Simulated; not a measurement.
# F8Y2Li2, r2SCAN: a self-consistent calculation at fixed positions

Program: an electronic-structure code (development build), plane waves with its own PAW datasets. The cell is a known structure type with other elements put in, then strained and with its atoms displaced. It was generated, and needn't be a real material.

## Input

Lengths are in Å, energies in eV and positions fractional. Keys for the starting density, mixing and convergence are left out.

```yaml
crystal:
  lattice:
    - [0.036262, 5.180386, -0.035863]
    - [5.269596, 0.036262, 0.007447]
    - [2.645396, 2.644597, -5.297988]
  atoms:
    - { symbol: F, position: [0.162937, 0.35929, 0.894705] }
    - { symbol: F, position: [0.820729, 0.996604, 0.405232] }
    - { symbol: F, position: [0.496111, 0.772275, 0.877239] }
    - { symbol: F, position: [0.277248, 0.599018, 0.450115] }
    - { symbol: F, position: [0.89539, 0.661196, 0.054729] }
    - { symbol: F, position: [0.147851, 0.073748, 0.577744] }
    - { symbol: F, position: [0.520882, 0.205403, 0.105968] }
    - { symbol: F, position: [0.723873, 0.380911, 0.58606] }
    - { symbol: "Y", position: [0.883411, 0.628412, 0.757156] }
    - { symbol: "Y", position: [0.15342, 0.354925, 0.250563] }
    - { symbol: Li, position: [0.360112, 0.109296, 0.759584] }
    - { symbol: Li, position: [0.593438, 0.886556, 0.260748] }
kpoints:
  mp_grid: { grid: [4, 4, 4], shift: [0.0, 0.5, 0.5] }
magnetization:
  spin_polarized: false
scf:
  occupations: { method: cold, width: 0.2526 }
  lower_state_search: "off"
hamiltonian:
  pseudopotentials: { kind: paw }
  xc: r2scan
basis:
  ecutwfc: 500
```

## Result

- Free energy: -14631.6094 eV per cell, -1219.3008 eV per atom (its zero depends on the PAW datasets)
- Energy extrapolated to zero smearing: -14631.6094 eV per cell
- Valence electrons: 84
- k-points at the start of the run: 32
- Spin: not polarised

Electrons near each atom are the smooth valence density's integral over a sphere (radii in Å: F 0.96, Y 1.40, Li 1.40). The spheres may overlap, only waves up to 11 Å⁻¹ are summed, and the values aren't ionic charges.

| Atom | Electrons |
|---|---|
| F 1 | 6.80 |
| F 2 | 6.78 |
| F 3 | 6.80 |
| F 4 | 6.78 |
| F 5 | 6.80 |
| F 6 | 6.83 |
| F 7 | 6.82 |
| F 8 | 6.75 |
| Y 9 | 9.06 |
| Y 10 | 9.10 |
| Li 11 | 3.50 |
| Li 12 | 4.02 |

Long-wave Fourier components of the smooth valence density, as the integral over the cell of the density times exp(-iG·r), in electrons:

| h k l | d, Å | Re | Im |
|---|---|---|---|
| 0 0 1 | 5.283 | -1.65 | 3.15 |
| 0 1 0 | 4.721 | -9.06 | -3.23 |
| 0 1 1 | 4.710 | -13.0 | -0.53 |
| 1 0 1 | 4.676 | -8.08 | 1.79 |
| 1 0 0 | 4.626 | 6.62 | -1.78 |
| 1 1 1 | 3.720 | -5.69 | 1.47 |
| 1 -1 0 | 3.668 | 2.48 | 2.90 |
| 1 1 2 | 3.053 | 12.2 | -0.02 |
| 1 1 0 | 3.030 | -14.9 | 2.88 |
| 1 -1 1 | 3.030 | 7.92 | -3.78 |
| 1 -1 -1 | 2.997 | -11.6 | -4.81 |
| 0 1 -1 | 2.932 | -0.94 | 6.49 |
| 1 0 2 | 2.932 | 7.15 | -0.13 |
| 0 1 2 | 2.924 | -10.8 | 1.08 |

This state isn't known to be the ground state.
